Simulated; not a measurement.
# BePd, ωPBEh: a self-consistent calculation at fixed positions

Program: an electronic-structure code (development build), plane waves with its own PAW datasets. The cell is strained, with displaced atoms. It was generated, and needn't be a real material.

## Input

Lengths are in Å, energies in eV and positions fractional. Keys for the starting density, mixing and convergence are left out.

```yaml
crystal:
  lattice:
    - [2.660414, -0.002639, 0.008088]
    - [-0.002639, 2.763231, -0.008096]
    - [0.008088, -0.008096, 2.810845]
  atoms:
    - { symbol: Be, position: [0.988372, 0.00688, 0.9535] }
    - { symbol: Pd, position: [0.499602, 0.519769, 0.48652], spin: 1.0 }
kpoints:
  mp_grid: { grid: [4, 4, 4], shift: [0, 0, 0] }
magnetization:
  spin_polarized: true
scf:
  occupations: { method: fermi_dirac }
hamiltonian:
  pseudopotentials: { kind: paw }
  xc: wpbeh
basis:
  ecutwfc: 420
```

## Result

The hybrid ran on the mesh above. Its free energy and density were then corrected to a 7×6×6 mesh, by adding the change that a PBE run showed between the two meshes.

- Free energy: -7067.0352 eV per cell, -3533.5176 eV per atom (its zero depends on the PAW datasets)
- Valence electrons: 20
- k-points at the start of the run: 36
- Spin: collinear
- Total spin moment of the cell: about 0.1 μB

Electrons near each atom are the smooth valence density's integral over a sphere (radii in Å: Be 1.31, Pd 1.40). The spheres may overlap, only waves up to 11 Å⁻¹ are summed, and the values aren't ionic charges. The spin moments are the program's own, from other spheres that don't overlap.

| Atom | Electrons | Spin moment, μB |
|---|---|---|
| Be 1 | 2.45 | 0.01 |
| Pd 2 | 17.80 | 0.05 |

Long-wave Fourier components of the smooth valence density, as its integral over the cell times exp(-iG·r), in electrons:

| h k l | d, Å | Re | Im |
|---|---|---|---|
| 0 0 1 | 2.811 | -10.5 | -0.77 |
| 0 1 0 | 2.763 | -10.3 | 1.34 |
| 1 0 0 | 2.660 | -10.1 | 0.01 |
| 0 1 -1 | 1.976 | 7.09 | -1.51 |
| 0 1 1 | 1.965 | 7.17 | -0.27 |
| 1 0 1 | 1.938 | 6.98 | 0.62 |
| 1 0 -1 | 1.927 | 6.92 | -0.57 |
| 1 -1 0 | 1.918 | 6.86 | 0.87 |
| 1 1 0 | 1.915 | 6.84 | -0.83 |
| 1 -1 1 | 1.591 | -4.80 | -1.04 |
| 1 1 1 | 1.583 | -4.85 | 0.16 |
| 1 1 -1 | 1.582 | -4.75 | 1.00 |
| 1 -1 -1 | 1.578 | -4.83 | -0.19 |
| 0 0 2 | 1.405 | 3.39 | 0.56 |

This state isn't known to be the ground state.
